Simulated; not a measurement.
# Sr4Fe2F2O6, PBEsol: a self-consistent calculation at fixed positions

Program: an electronic-structure code (development build), plane waves with its own PAW datasets. The cell is strained, with displaced atoms. It was generated, and needn't be a real material.

## Input

Lengths are in Å, energies in eV and positions fractional. Keys for the starting density, mixing and convergence are left out.

```yaml
crystal:
  lattice:
    - [4.006085, 0.018906, 0.004054]
    - [0.018906, 4.039216, 0.00154]
    - [0.013813, 0.005246, 13.387759]
  atoms:
    - { symbol: Sr, position: [0.248119, 0.252237, 0.120299] }
    - { symbol: Sr, position: [0.778167, 0.733074, 0.869797] }
    - { symbol: Sr, position: [0.293198, 0.228725, 0.385026] }
    - { symbol: Sr, position: [0.692523, 0.707147, 0.614312] }
    - { symbol: Fe, position: [0.78789, 0.766324, 0.262727] }
    - { symbol: Fe, position: [0.309592, 0.241474, 0.735793] }
    - { symbol: F, position: [0.821929, 0.709664, 0.081342] }
    - { symbol: F, position: [0.310518, 0.197668, 0.940877] }
    - { symbol: O, position: [0.2283, 0.742755, 0.24741] }
    - { symbol: O, position: [0.733415, 0.241777, 0.230846] }
    - { symbol: O, position: [0.777565, 0.258419, 0.770996] }
    - { symbol: O, position: [0.256004, 0.810944, 0.754759] }
    - { symbol: O, position: [0.755511, 0.747894, 0.402203] }
    - { symbol: O, position: [0.240722, 0.286934, 0.597239] }
kpoints:
  mp_grid: { grid: [5, 5, 2], shift: [0.5, 0.0, 0.0] }
magnetization:
  spin_polarized: false
scf:
  occupations: { method: fermi_dirac }
  lower_state_search: "off"
hamiltonian:
  pseudopotentials: { kind: paw }
  xc: pbesol
basis:
  ecutwfc: 420
```

## Result

- Free energy: -27843.5542 eV per cell, -1988.8253 eV per atom (its zero depends on the PAW datasets)
- Energy extrapolated to zero smearing: -27843.3652 eV per cell
- Valence electrons: 122
- k-points at the start of the run: 26
- Spin: not polarised

Electrons near each atom are the smooth valence density's integral over a sphere (radii in Å: Sr 1.40, Fe 1.40, F 0.96, O 0.95). The spheres may overlap, only waves up to 11 Å⁻¹ are summed, and the values aren't ionic charges.

| Atom | Electrons |
|---|---|
| Sr 1 | 8.08 |
| Sr 2 | 8.11 |
| Sr 3 | 8.00 |
| Sr 4 | 8.04 |
| Fe 5 | 16.35 |
| Fe 6 | 16.42 |
| F 7 | 6.65 |
| F 8 | 6.66 |
| O 9 | 5.65 |
| O 10 | 5.59 |
| O 11 | 5.62 |
| O 12 | 5.66 |
| O 13 | 5.56 |
| O 14 | 5.57 |

Long-wave Fourier components of the smooth valence density, as its integral over the cell times exp(-iG·r), in electrons:

| h k l | d, Å | Re | Im |
|---|---|---|---|
| 0 0 1 | 13.388 | 1.04 | -0.53 |
| 0 0 2 | 6.694 | -37.3 | -1.17 |
| 0 0 3 | 4.463 | 5.90 | -1.31 |
| 0 1 0 | 4.039 | 1.33 | -0.44 |
| 1 0 0 | 4.006 | -2.61 | 0.03 |
| 0 1 1 | 3.868 | 21.8 | -1.68 |
| 0 1 -1 | 3.866 | -18.7 | -1.33 |
| 1 0 1 | 3.840 | 22.6 | -8.38 |
| 1 0 -1 | 3.836 | -15.3 | 9.20 |
| 0 1 2 | 3.459 | -8.24 | 3.62 |
| 0 1 -2 | 3.457 | 1.67 | -6.99 |
| 1 0 2 | 3.441 | -5.30 | -3.00 |
| 1 0 -2 | 3.434 | 5.64 | -1.26 |
| 0 0 4 | 3.347 | 10.3 | -0.86 |

This state isn't known to be the ground state.
